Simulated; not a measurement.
# Cu4S8Y4, r2SCAN: a self-consistent calculation at fixed positions

Program: an electronic-structure code (development build), plane waves with its own PAW datasets. The cell is strained, with displaced atoms. It was generated, and needn't be a real material.

## Input

Lengths are in Å, energies in eV and positions fractional. Keys for the starting density, mixing and convergence are left out.

```yaml
crystal:
  lattice:
    - [13.553271, 0.011393, -0.181688]
    - [0.003372, 4.010664, -0.067546]
    - [-0.08496, -0.10673, 6.357351]
  atoms:
    - { symbol: Cu, position: [0.460171, 0.319452, 0.411241] }
    - { symbol: Cu, position: [0.040748, 0.722813, 0.877634] }
    - { symbol: Cu, position: [0.946144, 0.297708, 0.113016] }
    - { symbol: Cu, position: [0.548061, 0.718856, 0.648813] }
    - { symbol: S, position: [0.471232, 0.357587, 0.716503] }
    - { symbol: S, position: [0.057239, 0.775657, 0.286607] }
    - { symbol: S, position: [0.972528, 0.245526, 0.75654] }
    - { symbol: S, position: [0.55084, 0.738733, 0.278448] }
    - { symbol: "Y", position: [0.12788, 0.216934, 0.533274] }
    - { symbol: "Y", position: [0.337983, 0.821592, 0.974065] }
    - { symbol: "Y", position: [0.646993, 0.177703, 0.018139] }
    - { symbol: "Y", position: [0.875057, 0.75226, 0.492529] }
    - { symbol: S, position: [0.298252, 0.316894, 0.249672] }
    - { symbol: S, position: [0.19095, 0.773248, 0.732748] }
    - { symbol: S, position: [0.806576, 0.27476, 0.241594] }
    - { symbol: S, position: [0.701714, 0.680261, 0.754964] }
kpoints:
  mp_grid: { grid: [2, 5, 3], shift: [0.0, 0.0, 0.5] }
magnetization:
  spin_polarized: false
scf:
  occupations: { method: cold, width: 0.085 }
  lower_state_search: "off"
hamiltonian:
  pseudopotentials: { kind: paw }
  xc: r2scan
basis:
  ecutwfc: 500
```

## Result

- Free energy: -49231.0801 eV per cell, -3076.9425 eV per atom (its zero depends on the PAW datasets)
- Energy extrapolated to zero smearing: -49231.0801 eV per cell
- Valence electrons: 168
- k-points at the start of the run: 16
- Spin: not polarised

Electrons near each atom are the smooth valence density's integral over a sphere (radii in Å: Cu 1.40, S 1.32, Y 1.40). The spheres may overlap, only waves up to 11 Å⁻¹ are summed, and the values aren't ionic charges.

| Atom | Electrons |
|---|---|
| Cu 1 | 19.06 |
| Cu 2 | 18.70 |
| Cu 3 | 18.73 |
| Cu 4 | 19.39 |
| S 5 | 6.20 |
| S 6 | 5.44 |
| S 7 | 5.60 |
| S 8 | 5.41 |
| Y 9 | 9.08 |
| Y 10 | 8.74 |
| Y 11 | 8.76 |
| Y 12 | 8.74 |
| S 13 | 5.39 |
| S 14 | 5.70 |
| S 15 | 5.64 |
| S 16 | 5.49 |

Long-wave Fourier components of the smooth valence density, as its integral over the cell times exp(-iG·r), in electrons:

| h k l | d, Å | Re | Im |
|---|---|---|---|
| 1 0 0 | 13.550 | 3.08 | 1.48 |
| 2 0 0 | 6.775 | 54.4 | -2.87 |
| 0 0 1 | 6.353 | -2.45 | 7.50 |
| 1 0 -1 | 5.812 | 25.1 | 5.08 |
| 1 0 1 | 5.694 | 31.9 | 0.28 |
| 2 0 -1 | 4.697 | -34.6 | -4.67 |
| 2 0 1 | 4.574 | 19.5 | 7.58 |
| 3 0 0 | 4.516 | 0.58 | 6.05 |
| 0 1 0 | 4.009 | -15.4 | 2.62 |
| 1 1 0 | 3.845 | 6.26 | -2.48 |
| 1 -1 0 | 3.843 | 2.55 | -1.86 |
| 3 0 -1 | 3.728 | 49.1 | 5.30 |
| 3 0 1 | 3.635 | 55.0 | 6.58 |
| 2 1 0 | 3.452 | 8.73 | -5.11 |

This state isn't known to be the ground state.
